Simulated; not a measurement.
# NS4Cd, RPBE: a self-consistent calculation at fixed positions

Program: an electronic-structure code (development build), plane waves with its own PAW datasets. The cell is a known structure type with other elements put in, at an estimated volume. It was generated, and needn't be a real material.

## Input

Lengths are in Å, energies in eV and positions fractional. Keys for the starting density, mixing and convergence are left out.

```yaml
crystal:
  lattice:
    - [0.0, 0.0, 4.095278]
    - [5.428845, -5.428845, 2.047639]
    - [5.428845, 5.428845, -2.047639]
  atoms:
    - { symbol: "N", position: [0.0, 0.0, 0.0] }
    - { symbol: S, position: [0.424, 0.014, 0.282] }
    - { symbol: S, position: [0.562, 0.282, 0.986] }
    - { symbol: S, position: [0.156, 0.986, 0.718] }
    - { symbol: S, position: [0.858, 0.718, 0.014] }
    - { symbol: Cd, position: [0.75, 0.5, 0.5] }
kpoints:
  mp_grid: { grid: [5, 3, 3], shift: [0.0, 0.0, 0.0] }
magnetization:
  spin_polarized: false
scf:
  occupations: { method: fermi_dirac, width: 0.107 }
  lower_state_search: "off"
hamiltonian:
  pseudopotentials: { kind: paw }
  xc: rpbe
basis:
  ecutwfc: 420
```

## Result

- Free energy: -12258.3488 eV per cell, -2043.0581 eV per atom (its zero depends on the PAW datasets)
- Energy extrapolated to zero smearing: -12258.0899 eV per cell
- Valence electrons: 49
- k-points at the start of the run: 23
- Spin: not polarised

Electrons near each atom are the smooth valence density's integral over a sphere (radii in Å: N 1.02, S 1.32, Cd 1.40). The spheres may overlap, only waves up to 11 Å⁻¹ are summed, and the values aren't ionic charges.

| Atom | Electrons |
|---|---|
| N 1 | 4.09 |
| S 2 | 4.73 |
| S 3 | 4.73 |
| S 4 | 4.73 |
| S 5 | 4.73 |
| Cd 6 | 18.46 |

Long-wave Fourier components of the smooth valence density, as its integral over the cell times exp(-iG·r), in electrons:

| h k l | d, Å | Re | Im |
|---|---|---|---|
| 0 0 1 | 7.678 | -5.40 | 0.00 |
| 0 1 0 | 7.678 | -5.40 | 0.00 |
| 0 1 1 | 5.429 | 17.9 | 0.00 |
| 0 1 -1 | 5.429 | 17.9 | 0.00 |
| 0 0 2 | 3.839 | 19.3 | 0.00 |
| 0 2 0 | 3.839 | 19.3 | 0.00 |
| 1 0 0 | 3.832 | 1.51 | 14.9 |
| 1 0 -1 | 3.832 | 1.51 | -14.9 |
| 1 1 0 | 3.832 | 1.51 | -14.9 |
| 1 1 -1 | 3.832 | 1.51 | 14.9 |
| 0 1 2 | 3.433 | -16.7 | 0.00 |
| 0 1 -2 | 3.433 | -19.2 | 0.00 |
| 0 2 1 | 3.433 | -19.2 | 0.00 |
| 0 2 -1 | 3.433 | -16.7 | 0.00 |

This state isn't known to be the ground state.
